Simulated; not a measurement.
# As8Ca4Zn8Sb, r2SCAN: a self-consistent calculation at fixed positions

Program: an electronic-structure code (development build), plane waves with its own PAW datasets. The cell is a crystal's, with a point defect. It was generated, and needn't be a real material.

## Input

Lengths are in Å, energies in eV and positions fractional. Keys for the starting density, mixing and convergence are left out.

```yaml
crystal:
  lattice:
    - [4.312708, 0.261034, -7.236102]
    - [-4.254968, 7.754539, -0.234155]
    - [4.278173, -0.2143, 7.215598]
  atoms:
    - { symbol: As, position: [0.025734, 0.327007, 0.287943] }
    - { symbol: As, position: [0.067761, 0.83204, 0.333054] }
    - { symbol: As, position: [0.574713, 0.332598, 0.81792] }
    - { symbol: As, position: [0.551158, 0.827038, 0.817518] }
    - { symbol: As, position: [0.461995, 0.163159, 0.209131] }
    - { symbol: As, position: [0.457582, 0.673864, 0.226848] }
    - { symbol: As, position: [0.969703, 0.185954, 0.717635] }
    - { symbol: As, position: [0.96659, 0.658419, 0.709732] }
    - { symbol: Ca, position: [0.999173, 0.003386, 0.021203] }
    - { symbol: Ca, position: [0.981552, 0.5071, 0.006849] }
    - { symbol: Ca, position: [0.479941, 0.012699, 0.493872] }
    - { symbol: Ca, position: [0.486775, 0.502886, 0.511125] }
    - { symbol: Zn, position: [0.365983, 0.337105, 0.989976] }
    - { symbol: Zn, position: [0.368722, 0.829266, 0.985566] }
    - { symbol: Zn, position: [0.865211, 0.343876, 0.486933] }
    - { symbol: Zn, position: [0.833001, 0.834988, 0.479919] }
    - { symbol: Zn, position: [0.135374, 0.169236, 0.511511] }
    - { symbol: Zn, position: [0.162498, 0.661504, 0.511016] }
    - { symbol: Zn, position: [0.631351, 0.145082, 0.003547] }
    - { symbol: Zn, position: [0.647469, 0.680464, 0.006933] }
    - { symbol: Sb, position: [0.316911, 0.108179, 0.725936] }
kpoints:
  mp_grid: { grid: [3, 3, 3], shift: [0.5, 0.5, 0.5] }
magnetization:
  spin_polarized: false
scf:
  occupations: { method: fermi_dirac }
  lower_state_search: "off"
hamiltonian:
  pseudopotentials: { kind: paw }
  xc: r2scan
basis:
  ecutwfc: 500
```

## Result

- Free energy: -79312.9565 eV per cell, -3776.8075 eV per atom (its zero depends on the PAW datasets)
- Energy extrapolated to zero smearing: -79312.9082 eV per cell
- Valence electrons: 271
- k-points at the start of the run: 14
- Spin: not polarised

Electrons near each atom are the smooth valence density's integral over a sphere (radii in Å: As 1.40, Ca 1.40, Zn 1.40, Sb 1.40). The spheres may overlap, only waves up to 11 Å⁻¹ are summed, and the values aren't ionic charges.

| Atom | Electrons |
|---|---|
| As 1 | 14.14 |
| As 2 | 14.19 |
| As 3 | 14.48 |
| As 4 | 14.29 |
| As 5 | 14.07 |
| As 6 | 14.05 |
| As 7 | 14.06 |
| As 8 | 14.04 |
| Ca 9 | 8.32 |
| Ca 10 | 8.38 |
| Ca 11 | 8.45 |
| Ca 12 | 8.34 |
| Zn 13 | 11.34 |
| Zn 14 | 11.09 |
| Zn 15 | 11.13 |
| Zn 16 | 11.00 |
| Zn 17 | 11.85 |
| Zn 18 | 11.14 |
| Zn 19 | 11.36 |
| Zn 20 | 11.16 |
| Sb 21 | 14.06 |

Long-wave Fourier components of the smooth valence density, as its integral over the cell times exp(-iG·r), in electrons:

| h k l | d, Å | Re | Im |
|---|---|---|---|
| 0 1 0 | 7.765 | 9.83 | -7.93 |
| 1 0 -1 | 7.215 | -39.5 | 13.3 |
| 1 0 0 | 6.788 | -7.30 | -10.8 |
| 0 1 -1 | 6.719 | -8.32 | -6.86 |
| 0 0 1 | 6.596 | -1.44 | 11.7 |
| 1 -1 0 | 6.571 | -4.58 | -8.69 |
| 1 1 -1 | 5.463 | -8.29 | 13.3 |
| 1 -1 -1 | 5.124 | -12.8 | -0.91 |
| 1 1 0 | 4.327 | -12.4 | -12.2 |
| 1 -1 1 | 4.295 | 10.7 | 5.10 |
| 0 2 -1 | 4.284 | -12.3 | 2.19 |
| 0 1 1 | 4.189 | 8.08 | 3.84 |
| 1 -2 0 | 4.160 | 14.9 | -8.14 |
| 2 0 -1 | 4.122 | 7.96 | 6.44 |

This state isn't known to be the ground state.
